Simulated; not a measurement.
# Ba2S2, r2SCAN: a self-consistent calculation at fixed positions

Program: an electronic-structure code (development build), plane waves with its own PAW datasets. The cell is disordered. It was generated, and needn't be a real material.

## Input

Lengths are in Å, energies in eV and positions fractional. Keys for the starting density, mixing and convergence are left out.

```yaml
crystal:
  lattice:
    - [5.044015, 0.124329, 0.599023]
    - [0.23638, 5.979893, 1.11836]
    - [-0.10482, 0.170945, 4.280971]
  atoms:
    - { symbol: Ba, position: [0.111682, 0.476605, 0.554633] }
    - { symbol: Ba, position: [0.608578, 0.76735, 0.999152] }
    - { symbol: S, position: [0.26713, 0.99925, 0.477203] }
    - { symbol: S, position: [0.072308, 0.028409, 0.00066] }
kpoints:
  mp_grid: { grid: [4, 3, 4], shift: [0.5, 0.0, 0.5] }
magnetization:
  spin_polarized: false
scf:
  occupations: { method: fermi_dirac, width: 0.0449 }
  lower_state_search: "off"
hamiltonian:
  pseudopotentials: { kind: paw }
  xc: r2scan
basis:
  ecutwfc: 500
```

## Result

- Free energy: -13743.0140 eV per cell, -3435.7535 eV per atom (its zero depends on the PAW datasets)
- Energy extrapolated to zero smearing: -13743.0069 eV per cell
- Valence electrons: 32
- k-points at the start of the run: 24
- Spin: not polarised

Electrons near each atom are the smooth valence density's integral over a sphere (radii in Å: Ba 1.40, S 1.32). The spheres may overlap, only waves up to 11 Å⁻¹ are summed, and the values aren't ionic charges.

| Atom | Electrons |
|---|---|
| Ba 1 | 7.42 |
| Ba 2 | 7.46 |
| S 3 | 5.41 |
| S 4 | 5.39 |

Long-wave Fourier components of the smooth valence density, as its integral over the cell times exp(-iG·r), in electrons:

| h k l | d, Å | Re | Im |
|---|---|---|---|
| 0 1 0 | 5.924 | 3.42 | 5.23 |
| 1 0 0 | 5.048 | 3.48 | -6.65 |
| 0 0 1 | 4.166 | 0.34 | 1.29 |
| 1 1 0 | 3.972 | -5.34 | -6.94 |
| 0 1 1 | 3.817 | 5.31 | 2.70 |
| 1 -1 0 | 3.724 | 2.37 | 3.08 |
| 1 0 1 | 3.344 | -2.34 | 7.75 |
| 1 1 1 | 3.225 | 1.95 | -4.38 |
| 0 1 -1 | 3.107 | 3.62 | 5.25 |
| 1 0 -1 | 3.097 | -2.85 | 5.04 |
| 0 2 0 | 2.962 | 4.77 | 0.82 |
| 1 -1 -1 | 2.891 | 7.47 | 2.83 |
| 0 2 1 | 2.705 | -5.58 | -0.29 |
| 1 -1 1 | 2.675 | 4.41 | 1.38 |

This state isn't known to be the ground state.
